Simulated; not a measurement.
# Cu2Na2Te2, r2SCAN: a self-consistent calculation at fixed positions

Program: an electronic-structure code (development build), plane waves with its own PAW datasets. The cell is a slab in vacuum. It was generated, and needn't be a real material.

## Input

Lengths are in Å, energies in eV and positions fractional. Keys for the starting density, mixing and convergence are left out.

```yaml
crystal:
  lattice:
    - [8.642295, 0.0, 0.0]
    - [-0.018544, -4.171794, 0.0]
    - [0.0, 0.0, 11.713381]
  atoms:
    - { symbol: Cu, position: [0.30494, 0.7487, 0.203812] }
    - { symbol: Cu, position: [0.495505, 0.231827, 0.055378] }
    - { symbol: Na, position: [0.078515, 0.27953, 0.08136] }
    - { symbol: Na, position: [0.681004, 0.791619, 0.135161] }
    - { symbol: Te, position: [0.45647, 0.264177, 0.277179] }
    - { symbol: Te, position: [0.991748, 0.766334, 0.299511] }
kpoints:
  mp_grid: { grid: [2, 4, 1], shift: [0.0, 0.5, 0.0] }
magnetization:
  spin_polarized: false
scf:
  occupations: { method: fermi_dirac }
  lower_state_search: "off"
hamiltonian:
  pseudopotentials: { kind: paw }
  xc: r2scan
basis:
  ecutwfc: 500
```

## Result

- Free energy: -30227.6448 eV per cell, -5037.9408 eV per atom (its zero depends on the PAW datasets)
- Energy extrapolated to zero smearing: -30227.5733 eV per cell
- Valence electrons: 88
- k-points at the start of the run: 4
- Spin: not polarised

Electrons near each atom are the smooth valence density's integral over a sphere (radii in Å: Cu 1.40, Na 1.40, Te 1.40). The spheres may overlap, only waves up to 11 Å⁻¹ are summed, and the values aren't ionic charges.

| Atom | Electrons |
|---|---|
| Cu 1 | 18.30 |
| Cu 2 | 18.17 |
| Na 3 | 8.15 |
| Na 4 | 8.25 |
| Te 5 | 14.13 |
| Te 6 | 13.94 |

Long-wave Fourier components of the smooth valence density, as its integral over the cell times exp(-iG·r), in electrons:

| h k l | d, Å | Re | Im |
|---|---|---|---|
| 0 0 1 | 11.713 | 28.6 | -64.9 |
| 1 0 0 | 8.642 | -20.1 | -17.3 |
| 1 0 1 | 6.954 | -32.6 | 7.51 |
| 1 0 -1 | 6.954 | -1.05 | -14.1 |
| 0 0 2 | 5.857 | -22.3 | -23.3 |
| 1 0 2 | 4.848 | -7.76 | 27.6 |
| 1 0 -2 | 4.848 | 1.31 | -1.82 |
| 2 0 0 | 4.321 | 25.3 | 6.98 |
| 0 1 0 | 4.172 | 2.46 | 0.08 |
| 2 0 1 | 4.054 | 17.0 | -19.4 |
| 2 0 -1 | 4.054 | -3.18 | 6.24 |
| 0 1 1 | 3.930 | 12.9 | -14.9 |
| 0 1 -1 | 3.930 | -9.77 | -12.1 |
| 0 0 3 | 3.905 | 4.35 | 1.90 |

This state isn't known to be the ground state.
